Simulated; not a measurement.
# Mn4Pb4, a composed functional: a self-consistent calculation at fixed positions

Program: an electronic-structure code (development build), plane waves with its own PAW datasets. The cell is a known structure type with other elements put in, at an estimated volume. It was generated, and needn't be a real material.

## Input

Lengths are in Å, energies in eV and positions fractional. Keys for the starting density, mixing and convergence are left out.

```yaml
crystal:
  lattice:
    - [5.19651559, 0.0, 0.0]
    - [0.0, 5.19651559, 0.0]
    - [0.0, 0.0, 5.19651559]
  atoms:
    - { symbol: Mn, position: [0.138, 0.138, 0.138] }
    - { symbol: Mn, position: [0.362, 0.862, 0.638] }
    - { symbol: Mn, position: [0.638, 0.362, 0.862] }
    - { symbol: Mn, position: [0.862, 0.638, 0.362] }
    - { symbol: Pb, position: [0.846, 0.846, 0.846] }
    - { symbol: Pb, position: [0.654, 0.154, 0.346] }
    - { symbol: Pb, position: [0.346, 0.654, 0.154] }
    - { symbol: Pb, position: [0.154, 0.346, 0.654] }
kpoints:
  mp_grid: { grid: [4, 4, 4], shift: [0.5, 0.5, 0.5] }
magnetization:
  spin_polarized: false
scf:
  occupations: { method: fermi_dirac }
  lower_state_search: "off"
hamiltonian:
  pseudopotentials: { kind: paw }
  xc: { exchange: b88, correlation: pbe }
basis:
  ecutwfc: 420
```

## Result

- Free energy: -63415.6403 eV per cell, -7926.9550 eV per atom (its zero depends on the PAW datasets)
- Energy extrapolated to zero smearing: -63415.3857 eV per cell
- Valence electrons: 116
- k-points at the start of the run: 4
- Spin: not polarised

Electrons near each atom are the smooth valence density's integral over a sphere (radii in Å: Mn 1.40, Pb 1.40). The spheres may overlap, only waves up to 11 Å⁻¹ are summed, and the values aren't ionic charges.

| Atom | Electrons |
|---|---|
| Mn 1 | 14.47 |
| Mn 2 | 14.47 |
| Mn 3 | 14.47 |
| Mn 4 | 14.47 |
| Pb 5 | 12.31 |
| Pb 6 | 12.31 |
| Pb 7 | 12.31 |
| Pb 8 | 12.31 |

Long-wave Fourier components of the smooth valence density, as its integral over the cell times exp(-iG·r), in electrons:

| h k l | d, Å | Re | Im |
|---|---|---|---|
| 0 1 1 | 3.675 | 0.00 | -6.19 |
| 0 1 -1 | 3.675 | 0.00 | -6.19 |
| 1 0 1 | 3.675 | 0.00 | -6.19 |
| 1 0 -1 | 3.675 | 0.00 | 6.19 |
| 1 1 0 | 3.675 | 0.00 | -6.19 |
| 1 -1 0 | 3.675 | 0.00 | -6.19 |
| 1 1 1 | 3.000 | 16.8 | 1.73 |
| 1 1 -1 | 3.000 | 16.8 | -1.73 |
| 1 -1 1 | 3.000 | 16.8 | -1.73 |
| 1 -1 -1 | 3.000 | 16.8 | 1.73 |
| 0 0 2 | 2.598 | -15.1 | 0.00 |
| 0 2 0 | 2.598 | -15.1 | 0.00 |
| 2 0 0 | 2.598 | -15.1 | 0.00 |
| 0 1 2 | 2.324 | 0.00 | -10.4 |

This state isn't known to be the ground state.
